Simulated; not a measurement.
# S4Sn2Nb2, a composed functional: a self-consistent calculation at fixed positions

Program: an electronic-structure code (development build), plane waves with its own PAW datasets. The cell is a crystal's, with a point defect. It was generated, and needn't be a real material. It carries a charge of +1 e.

## Input

Lengths are in Å, energies in eV and positions fractional. Keys for the starting density, mixing and convergence are left out.

```yaml
crystal:
  lattice:
    - [3.333788, 0.11759, -0.095414]
    - [-1.565058, 2.709975, 0.038251]
    - [-0.498596, -0.057055, 17.426358]
  atoms:
    - { symbol: S, position: [0.977103, 0.988628, 0.159078] }
    - { symbol: S, position: [0.980313, 0.982197, 0.666185] }
    - { symbol: S, position: [0.044174, 0.006834, 0.335268] }
    - { symbol: S, position: [4.7e-05, 0.006513, 0.83835] }
    - { symbol: Sn, position: [0.339327, 0.626336, 0.246024] }
    - { symbol: Nb, position: [0.619237, 0.31955, 0.74997] }
    - { symbol: Nb, position: [0.021674, 0.002669, 0.003407] }
    - { symbol: Sn, position: [0.023955, 0.037951, 0.503535] }
kpoints:
  mp_grid: { grid: [4, 4, 1], shift: [0, 0, 0] }
magnetization:
  spin_polarized: false
scf:
  occupations: { method: gaussian, width: 0.0574 }
hamiltonian:
  pseudopotentials: { kind: paw }
  xc: { preset: r2scan0, exx: 0.354 }
total_charge: 1
basis:
  ecutwfc: 500
```

## Result

The hybrid ran on the mesh above. Its free energy and density were then corrected to a 6×6×1 mesh, by adding the change that an r2SCAN run showed between the two meshes.

- Free energy: -24835.2623 eV per cell, -3104.4078 eV per atom (its zero depends on the PAW datasets)
- Valence electrons: 77
- k-points at the start of the run: 10
- Spin: not polarised

Electrons near each atom are the smooth valence density's integral over a sphere (radii in Å: S 1.32, Sn 1.40, Nb 1.40). The spheres may overlap, only waves up to 11 Å⁻¹ are summed, and the values aren't ionic charges.

| Atom | Electrons |
|---|---|
| S 1 | 5.59 |
| S 2 | 5.62 |
| S 3 | 5.54 |
| S 4 | 5.53 |
| Sn 5 | 12.64 |
| Nb 6 | 11.59 |
| Nb 7 | 10.72 |
| Sn 8 | 11.97 |

Long-wave Fourier components of the smooth valence density, as the integral over the cell of the density times exp(-iG·r), in electrons:

| h k l | d, Å | Re | Im |
|---|---|---|---|
| 0 0 1 | 17.405 | -0.35 | -0.86 |
| 0 0 2 | 8.702 | -10.0 | -1.75 |
| 0 0 3 | 5.802 | -1.90 | 0.70 |
| 0 0 4 | 4.351 | 29.5 | -0.85 |
| 0 0 5 | 3.481 | -1.18 | -0.99 |
| 1 0 0 | 2.943 | 15.1 | -4.39 |
| 1 0 -1 | 2.927 | 10.4 | 1.01 |
| 0 0 6 | 2.901 | 10.1 | -3.03 |
| 1 0 1 | 2.877 | -13.0 | 0.08 |
| 1 0 -2 | 2.833 | 17.2 | 0.80 |
| 0 1 0 | 2.763 | 14.3 | -1.75 |
| 1 -1 0 | 2.762 | 18.5 | 1.31 |
| 1 -1 -1 | 2.747 | -14.3 | -0.69 |
| 1 0 2 | 2.744 | 18.1 | -0.05 |

This state isn't known to be the ground state.
